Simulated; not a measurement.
# CuO2Ca2Te2, r2SCAN with spin-orbit coupling: a self-consistent calculation at fixed positions

Program: an electronic-structure code (development build), plane waves with its own PAW datasets. The cell is a known structure type with other elements put in, then strained and with its atoms displaced. It was generated, and needn't be a real material.

## Input

Lengths are in Å, energies in eV and positions fractional. Keys for the starting density, mixing and convergence are left out.

```yaml
crystal:
  lattice:
    - [-0.026163, 3.892682, -0.004669]
    - [3.877642, -0.026163, -0.010456]
    - [1.94903, 1.94366, -8.609217]
  atoms:
    - { symbol: Cu, position: [0.999991, 0.005424, 0.000597], spin: 1, spin_axis: [0.21564, 0.21504, -0.9525] }
    - { symbol: O, position: [0.515459, 0.998159, 0.003127] }
    - { symbol: O, position: [0.987726, 0.507733, 0.999183] }
    - { symbol: Ca, position: [0.399573, 0.435931, 0.185498] }
    - { symbol: Ca, position: [0.601107, 0.588997, 0.811499] }
    - { symbol: Te, position: [0.180583, 0.184317, 0.657585] }
    - { symbol: Te, position: [0.831574, 0.847631, 0.344983] }
kpoints:
  mp_grid: { grid: [5, 5, 2], shift: [0.5, 0.0, 0.0] }
magnetization:
  noncollinear: true
  spin_orbit: true
scf:
  occupations: { method: fermi_dirac }
hamiltonian:
  pseudopotentials: { kind: paw_fr }
  xc: r2scan
basis:
  ecutwfc: 500
```

## Result

- Free energy: -25380.6817 eV per cell, -3625.8117 eV per atom (its zero depends on the PAW datasets)
- Energy extrapolated to zero smearing: -25380.6140 eV per cell
- Valence electrons: 83
- k-points at the start of the run: 50
- Spin: spinor wavefunctions, with every site's spin moment under 0.01 μB

Electrons near each atom are the smooth valence density's integral over a sphere (radii in Å: Cu 1.40, O 0.95, Ca 1.40, Te 1.40). The spheres may overlap, only waves up to 11 Å⁻¹ are summed, and the values aren't ionic charges.

| Atom | Electrons |
|---|---|
| Cu 1 | 19.21 |
| O 2 | 5.70 |
| O 3 | 5.70 |
| Ca 4 | 8.56 |
| Ca 5 | 8.55 |
| Te 6 | 14.16 |
| Te 7 | 14.14 |

Long-wave Fourier components of the smooth valence density, as its integral over the cell times exp(-iG·r), in electrons:

| h k l | d, Å | Re | Im |
|---|---|---|---|
| 0 0 1 | 8.601 | 20.4 | 0.05 |
| 0 0 2 | 4.301 | 7.61 | -0.33 |
| 1 0 1 | 3.799 | 15.3 | 0.37 |
| 1 0 0 | 3.794 | 15.3 | 0.51 |
| 0 1 1 | 3.787 | 15.6 | -0.81 |
| 0 1 0 | 3.778 | 14.9 | -0.41 |
| 1 0 2 | 3.224 | -3.31 | 2.07 |
| 0 1 2 | 3.220 | -1.39 | 1.54 |
| 1 0 -1 | 3.217 | -2.20 | 1.33 |
| 0 1 -1 | 3.204 | -3.97 | 1.70 |
| 0 0 3 | 2.867 | 30.6 | -1.07 |
| 1 -1 0 | 2.766 | 33.0 | 2.26 |
| 1 1 1 | 2.729 | 32.5 | -3.46 |
| 1 -1 -1 | 2.635 | -1.82 | -0.13 |

This state isn't known to be the ground state.
